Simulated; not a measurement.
# Ba2I2F2, a composed functional: a self-consistent calculation at fixed positions

Program: an electronic-structure code (development build), plane waves with its own PAW datasets. The cell is strained, with displaced atoms. It was generated, and needn't be a real material.

## Input

Lengths are in Å, energies in eV and positions fractional. Keys for the starting density, mixing and convergence are left out.

```yaml
crystal:
  lattice:
    - [4.59653, 0.040515, -0.038161]
    - [0.040515, 4.600547, -0.025003]
    - [-0.065285, -0.042775, 8.081044]
  atoms:
    - { symbol: Ba, position: [0.228622, 0.263904, 0.173932] }
    - { symbol: Ba, position: [0.713708, 0.715262, 0.832227] }
    - { symbol: I, position: [0.265705, 0.257028, 0.663412] }
    - { symbol: I, position: [0.7774, 0.788675, 0.344073] }
    - { symbol: F, position: [0.728436, 0.247078, 9.0e-05] }
    - { symbol: F, position: [0.253764, 0.779756, 0.016123] }
kpoints:
  mp_grid: { grid: [4, 4, 3], shift: [0.0, 0.0, 0.0] }
magnetization:
  spin_polarized: false
scf:
  occupations: { method: fermi_dirac }
  lower_state_search: "off"
hamiltonian:
  pseudopotentials: { kind: paw }
  xc: { exchange: { rpw86: 0.3, rpbe: 0.7 }, correlation: pbe }
basis:
  ecutwfc: 420
```

## Result

- Free energy: -28651.4309 eV per cell, -4775.2385 eV per atom (its zero depends on the PAW datasets)
- Energy extrapolated to zero smearing: -28651.4309 eV per cell
- Valence electrons: 68
- k-points at the start of the run: 26
- Spin: not polarised

Electrons near each atom are the smooth valence density's integral over a sphere (radii in Å: Ba 1.40, I 1.40, F 0.96). The spheres may overlap, only waves up to 11 Å⁻¹ are summed, and the values aren't ionic charges.

| Atom | Electrons |
|---|---|
| Ba 1 | 7.36 |
| Ba 2 | 7.36 |
| I 3 | 15.19 |
| I 4 | 15.19 |
| F 5 | 6.71 |
| F 6 | 6.71 |

Long-wave Fourier components of the smooth valence density, as the integral over the cell of the density times exp(-iG·r), in electrons:

| h k l | d, Å | Re | Im |
|---|---|---|---|
| 0 0 1 | 8.080 | 4.65 | -0.47 |
| 0 1 0 | 4.600 | 2.14 | -0.61 |
| 1 0 0 | 4.596 | -0.60 | -0.29 |
| 0 0 2 | 4.040 | -4.02 | -0.54 |
| 1 0 -1 | 4.023 | -13.1 | 4.18 |
| 0 1 -1 | 4.016 | -13.3 | 3.37 |
| 0 1 1 | 3.979 | 11.5 | -3.99 |
| 1 0 1 | 3.967 | 9.48 | -4.78 |
| 1 1 0 | 3.280 | -17.0 | 3.74 |
| 1 -1 0 | 3.223 | 17.8 | -0.54 |
| 1 1 -1 | 3.059 | 15.0 | -3.13 |
| 1 0 -2 | 3.059 | 24.6 | -0.25 |
| 0 1 -2 | 3.051 | 24.1 | -1.04 |
| 0 1 2 | 3.020 | -21.9 | 3.12 |

This state isn't known to be the ground state.
